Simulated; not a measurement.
# NbGe2, a composed functional: a self-consistent calculation at fixed positions

Program: an electronic-structure code (development build), plane waves with its own PAW datasets. The cell is a known structure type with other elements put in, at an estimated volume. It was generated, and needn't be a real material.

## Input

Lengths are in Å, energies in eV and positions fractional. Keys for the starting density, mixing and convergence are left out.

```yaml
crystal:
  lattice:
    - [-2.32527215, 2.50959245, 0.0]
    - [2.32527215, 0.0, 4.76712392]
    - [2.32527215, 2.50959245, 0.0]
  atoms:
    - { symbol: Nb, position: [0.0, 0.0, 0.0] }
    - { symbol: Ge, position: [0.322, 0.644, 0.678] }
    - { symbol: Ge, position: [0.678, 0.356, 0.322] }
kpoints:
  mp_grid: { grid: [3, 2, 3], shift: [0, 0, 0] }
magnetization:
  spin_polarized: false
scf:
  occupations: { method: fermi_dirac }
hamiltonian:
  pseudopotentials: { kind: paw }
  xc: { exchange: pbesol, correlation: pbesol, exx: { coeff: 0.443 } }
basis:
  ecutwfc: 420
```

## Result

The hybrid ran on the mesh above. Its free energy and density were then corrected to a 6×4×6 mesh, by adding the change that a PBEsol run showed between the two meshes.

- Free energy: -13079.0014 eV per cell, -4359.6671 eV per atom (its zero depends on the PAW datasets)
- Valence electrons: 41
- k-points at the start of the run: 8
- Spin: not polarised

Electrons near each atom are the smooth valence density's integral over a sphere (radii in Å: Nb 1.40, Ge 1.40). The spheres may overlap, only waves up to 11 Å⁻¹ are summed, and the values aren't ionic charges.

| Atom | Electrons |
|---|---|
| Nb 1 | 10.96 |
| Ge 2 | 12.89 |
| Ge 3 | 12.89 |

Long-wave Fourier components of the smooth valence density, as the integral over the cell of the density times exp(-iG·r), in electrons:

| h k l | d, Å | Re | Im |
|---|---|---|---|
| 0 1 0 | 4.767 | -4.80 | 0.00 |
| 0 0 1 | 3.212 | -1.61 | 0.00 |
| 0 1 1 | 3.212 | -1.62 | 0.00 |
| 1 0 0 | 3.212 | -1.61 | 0.00 |
| 1 -1 0 | 3.212 | -1.62 | 0.00 |
| 1 0 1 | 2.510 | 22.5 | 0.00 |
| 0 2 0 | 2.384 | 0.95 | 0.00 |
| 0 1 -1 | 2.325 | 20.7 | 0.00 |
| 0 2 1 | 2.325 | 20.6 | 0.00 |
| 1 1 0 | 2.325 | 20.7 | 0.00 |
| 1 -2 0 | 2.325 | 20.6 | 0.00 |
| 1 -1 -1 | 2.325 | 20.9 | 0.00 |
| 1 1 1 | 2.221 | -5.40 | 0.00 |
| 1 -1 1 | 2.221 | -5.40 | 0.00 |

A later search on this cell and these settings reached a state 15 meV per atom lower, so the state above isn't the ground state.
